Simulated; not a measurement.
# BPd3Nd, r2SCAN: a self-consistent calculation at fixed positions

Program: an electronic-structure code (development build), plane waves with its own PAW datasets. The cell is strained, with displaced atoms. It was generated, and needn't be a real material.

## Input

Lengths are in Å, energies in eV and positions fractional. Keys for the starting density, mixing and convergence are left out.

```yaml
crystal:
  lattice:
    - [4.245486, 0.063769, 0.178413]
    - [0.063769, 4.170222, -0.002408]
    - [0.178413, -0.002408, 4.208427]
  atoms:
    - { symbol: B, position: [0.507028, 0.496721, 0.474432] }
    - { symbol: Pd, position: [0.9928, 0.532943, 0.5151], spin: 1.0 }
    - { symbol: Pd, position: [0.524471, 0.947876, 0.479153], spin: -1.0 }
    - { symbol: Pd, position: [0.483378, 0.500572, 0.023559], spin: 1.0 }
    - { symbol: Nd, position: [0.980981, 0.979599, 0.983271], spin: -3.0 }
kpoints:
  mp_grid: { grid: [4, 4, 4], shift: [0.0, 0.5, 0.0] }
magnetization:
  spin_polarized: true
scf:
  occupations: { method: fermi_dirac }
hamiltonian:
  pseudopotentials: { kind: paw }
  xc: r2scan
basis:
  ecutwfc: 500
```

## Result

- Free energy: -28460.6396 eV per cell, -5692.1279 eV per atom (its zero depends on the PAW datasets)
- Energy extrapolated to zero smearing: -28460.5733 eV per cell
- Valence electrons: 71
- k-points at the start of the run: 32
- Spin: collinear
- Total spin moment of the cell: about -3.3 μB

Electrons near each atom are the smooth valence density's integral over a sphere (radii in Å: B 1.15, Pd 1.40, Nd 1.40). The spheres may overlap, only waves up to 11 Å⁻¹ are summed, and the values aren't ionic charges. The spin moments are the program's own, from other spheres that don't overlap.

| Atom | Electrons | Spin moment, μB |
|---|---|---|
| B 1 | 3.54 | 0.00 |
| Pd 2 | 17.71 | 0.01 |
| Pd 3 | 17.82 | 0.01 |
| Pd 4 | 17.74 | 0.00 |
| Nd 5 | 11.70 | -3.14 |

Long-wave Fourier components of the smooth valence density, as its integral over the cell times exp(-iG·r), in electrons:

| h k l | d, Å | Re | Im |
|---|---|---|---|
| 1 0 0 | 4.233 | -6.97 | 2.56 |
| 0 0 1 | 4.197 | -7.13 | -2.00 |
| 0 1 0 | 4.169 | -7.66 | 8.72 |
| 1 0 1 | 3.115 | -3.89 | 2.57 |
| 1 1 0 | 3.016 | -3.70 | 2.64 |
| 0 1 -1 | 2.962 | -3.51 | -5.30 |
| 0 1 1 | 2.953 | -3.17 | -5.06 |
| 1 -1 0 | 2.926 | -2.19 | 3.54 |
| 1 0 -1 | 2.862 | -3.84 | -7.76 |
| 1 1 1 | 2.519 | 32.8 | 1.61 |
| 1 -1 1 | 2.471 | 32.4 | -1.88 |
| 1 1 -1 | 2.385 | 31.5 | 2.96 |
| 1 -1 -1 | 2.335 | 28.4 | -0.13 |
| 2 0 0 | 2.116 | 27.6 | 0.77 |

This state isn't known to be the ground state. An open f shell has many self-consistent states, and a run often ends in a higher one.
